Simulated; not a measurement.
# Cs2Br6Cd2, PBE: a self-consistent calculation at fixed positions

Program: an electronic-structure code (development build), plane waves with its own PAW datasets. The cell is strained, with displaced atoms. It was generated, and needn't be a real material.

## Input

Lengths are in Å, energies in eV and positions fractional. Keys for the starting density, mixing and convergence are left out.

```yaml
crystal:
  lattice:
    - [7.982076, 0.025596, -0.115842]
    - [-3.968872, 6.586145, -0.13441]
    - [-0.099117, -0.19002, 6.581331]
  atoms:
    - { symbol: Cs, position: [0.666428, 0.32386, 0.244724] }
    - { symbol: Cs, position: [0.330865, 0.667175, 0.752317] }
    - { symbol: Br, position: [0.163911, 0.840016, 0.254073] }
    - { symbol: Br, position: [0.333992, 0.16769, 0.75165] }
    - { symbol: Br, position: [0.169282, 0.334756, 0.25629] }
    - { symbol: Br, position: [0.835003, 0.168316, 0.75143] }
    - { symbol: Br, position: [0.66866, 0.835452, 0.25096] }
    - { symbol: Br, position: [0.839931, 0.671431, 0.744348] }
    - { symbol: Cd, position: [0.990705, 0.99471, 0.009677] }
    - { symbol: Cd, position: [0.996575, 0.993666, 0.505096] }
kpoints:
  mp_grid: { grid: [3, 3, 3], shift: [0.5, 0.5, 0.0] }
magnetization:
  spin_polarized: false
scf:
  occupations: { method: fermi_dirac }
  lower_state_search: "off"
hamiltonian:
  pseudopotentials: { kind: paw }
  xc: pbe
basis:
  ecutwfc: 420
```

## Result

- Free energy: -44562.1767 eV per cell, -4456.2177 eV per atom (its zero depends on the PAW datasets)
- Energy extrapolated to zero smearing: -44562.1767 eV per cell
- Valence electrons: 100
- k-points at the start of the run: 14
- Spin: not polarised

Electrons near each atom are the smooth valence density's integral over a sphere (radii in Å: Cs 1.40, Br 1.40, Cd 1.40). The spheres may overlap, only waves up to 11 Å⁻¹ are summed, and the values aren't ionic charges.

| Atom | Electrons |
|---|---|
| Cs 1 | 6.67 |
| Cs 2 | 6.67 |
| Br 3 | 6.09 |
| Br 4 | 6.07 |
| Br 5 | 6.09 |
| Br 6 | 6.08 |
| Br 7 | 6.09 |
| Br 8 | 6.10 |
| Cd 9 | 18.62 |
| Cd 10 | 18.63 |

Long-wave Fourier components of the smooth valence density, as its integral over the cell times exp(-iG·r), in electrons:

| h k l | d, Å | Re | Im |
|---|---|---|---|
| 1 0 0 | 6.842 | 35.7 | 1.25 |
| 1 -1 0 | 6.810 | 35.2 | 0.05 |
| 0 1 0 | 6.591 | 35.8 | 0.98 |
| 0 0 1 | 6.571 | -0.21 | -0.49 |
| 1 0 -1 | 4.875 | -1.67 | 1.08 |
| 0 1 -1 | 4.794 | 1.23 | 0.47 |
| 1 -1 1 | 4.740 | -1.12 | 0.08 |
| 1 -1 -1 | 4.717 | 0.49 | 1.33 |
| 1 0 1 | 4.614 | 0.74 | 0.51 |
| 0 1 1 | 4.524 | -1.13 | -1.24 |
| 2 -1 0 | 3.990 | 31.7 | 0.70 |
| 1 1 0 | 3.857 | 31.2 | 3.07 |
| 1 -2 0 | 3.840 | 31.2 | -1.90 |
| 2 -1 -1 | 3.455 | 0.33 | 1.61 |

This state isn't known to be the ground state.
